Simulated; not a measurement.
# IrMn3N, a composed functional: a self-consistent calculation at fixed positions

Program: an electronic-structure code (development build), plane waves with its own PAW datasets. The cell matches entry 1009040 of the Crystallography Open Database, at 1.039 times its volume per atom.

## Input

Lengths are in Å, energies in eV and positions fractional. Keys for the starting density, mixing and convergence are left out.

```yaml
crystal:
  lattice:
    - [3.96342, 0.0, 0.0]
    - [0.0, 3.96342, 0.0]
    - [0.0, 0.0, 3.96342]
  atoms:
    - { symbol: Ir, position: [0.0, 0.0, 0.0] }
    - { symbol: Mn, position: [0.0, 0.5, 0.5] }
    - { symbol: Mn, position: [0.5, 0.0, 0.5] }
    - { symbol: Mn, position: [0.5, 0.5, 0.0] }
    - { symbol: "N", position: [0.5, 0.5, 0.5] }
kpoints:
  mp_grid: { grid: [5, 5, 5], shift: [0.0, 0.0, 0.0] }
magnetization:
  spin_polarized: false
scf:
  occupations: { method: cold, width: 0.0379 }
  lower_state_search: "off"
hamiltonian:
  pseudopotentials: { kind: paw }
  xc: { exchange: rpw86, correlation: pbe }
basis:
  ecutwfc: 420
```

## Result

- Free energy: -24169.5844 eV per cell, -4833.9169 eV per atom (its zero depends on the PAW datasets)
- Energy extrapolated to zero smearing: -24169.5844 eV per cell
- Valence electrons: 67
- k-points at the start of the run: 10
- Spin: not polarised

Electrons near each atom are the smooth valence density's integral over a sphere (radii in Å: Ir 1.40, Mn 1.40, N 1.02). The spheres may overlap, only waves up to 11 Å⁻¹ are summed, and the values aren't ionic charges.

| Atom | Electrons |
|---|---|
| Ir 1 | 15.78 |
| Mn 2 | 14.83 |
| Mn 3 | 14.83 |
| Mn 4 | 14.83 |
| N 5 | 5.09 |

Long-wave Fourier components of the smooth valence density, as its integral over the cell times exp(-iG·r), in electrons:

| h k l | d, Å | Re | Im |
|---|---|---|---|
| 0 0 1 | 3.963 | -3.51 | 0.00 |
| 0 1 0 | 3.963 | -3.51 | 0.00 |
| 1 0 0 | 3.963 | -3.51 | 0.00 |
| 0 1 1 | 2.803 | 2.39 | 0.00 |
| 0 1 -1 | 2.803 | 2.39 | 0.00 |
| 1 0 1 | 2.803 | 2.39 | 0.00 |
| 1 0 -1 | 2.803 | 2.39 | 0.00 |
| 1 1 0 | 2.803 | 2.39 | 0.00 |
| 1 -1 0 | 2.803 | 2.39 | 0.00 |
| 1 1 1 | 2.288 | 29.9 | 0.00 |
| 1 1 -1 | 2.288 | 29.9 | 0.00 |
| 1 -1 1 | 2.288 | 29.9 | 0.00 |
| 1 -1 -1 | 2.288 | 29.9 | 0.00 |
| 0 0 2 | 1.982 | 29.8 | 0.00 |

This state isn't known to be the ground state.
